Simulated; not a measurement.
# Os2F4, a composed functional: a self-consistent calculation at fixed positions

Program: an electronic-structure code (development build), plane waves with its own PAW datasets. The cell is a known structure type with other elements put in, at an estimated volume. It was generated, and needn't be a real material.

## Input

Lengths are in Å, energies in eV and positions fractional. Keys for the starting density, mixing and convergence are left out.

```yaml
crystal:
  lattice:
    - [4.716958, 0.0, 0.0]
    - [0.0, 4.716958, 0.0]
    - [0.0, 0.0, 3.337183]
  atoms:
    - { symbol: Os, position: [0.0, 0.0, 0.0] }
    - { symbol: Os, position: [0.5, 0.5, 0.5] }
    - { symbol: F, position: [0.3081, 0.3081, 0.0] }
    - { symbol: F, position: [0.1919, 0.8081, 0.5] }
    - { symbol: F, position: [0.6919, 0.6919, 0.0] }
    - { symbol: F, position: [0.8081, 0.1919, 0.5] }
kpoints:
  mp_grid: { grid: [4, 4, 5], shift: [0.0, 0.0, 0.5] }
magnetization:
  spin_polarized: false
scf:
  occupations: { method: gaussian, width: 0.0105 }
  lower_state_search: "off"
hamiltonian:
  pseudopotentials: { kind: paw }
  xc: { exchange: r2scan, correlation: pbe }
basis:
  ecutwfc: 500
```

## Result

- Free energy: -26022.2634 eV per cell, -4337.0439 eV per atom (its zero depends on the PAW datasets)
- Energy extrapolated to zero smearing: -26022.2634 eV per cell
- Valence electrons: 60
- k-points at the start of the run: 18
- Spin: not polarised

Electrons near each atom are the smooth valence density's integral over a sphere (radii in Å: Os 1.40, F 0.96). The spheres may overlap, only waves up to 11 Å⁻¹ are summed, and the values aren't ionic charges.

| Atom | Electrons |
|---|---|
| Os 1 | 14.87 |
| Os 2 | 14.87 |
| F 3 | 6.81 |
| F 4 | 6.81 |
| F 5 | 6.81 |
| F 6 | 6.81 |

Long-wave Fourier components of the smooth valence density, as its integral over the cell times exp(-iG·r), in electrons:

| h k l | d, Å | Re | Im |
|---|---|---|---|
| 1 1 0 | 3.335 | 22.8 | 0.00 |
| 1 -1 0 | 3.335 | 22.8 | 0.00 |
| 0 1 1 | 2.724 | 9.29 | 0.00 |
| 0 1 -1 | 2.724 | 9.29 | 0.00 |
| 1 0 1 | 2.724 | 9.29 | 0.00 |
| 1 0 -1 | 2.724 | 9.29 | 0.00 |
| 1 1 1 | 2.359 | -16.0 | 0.00 |
| 1 1 -1 | 2.359 | -16.0 | 0.00 |
| 1 -1 1 | 2.359 | 16.0 | 0.00 |
| 1 -1 -1 | 2.359 | 16.0 | 0.00 |
| 0 2 0 | 2.358 | -0.08 | 0.00 |
| 2 0 0 | 2.358 | -0.08 | 0.00 |
| 1 2 0 | 2.110 | 10.5 | 0.00 |
| 1 -2 0 | 2.110 | -10.5 | 0.00 |

This state isn't known to be the ground state.
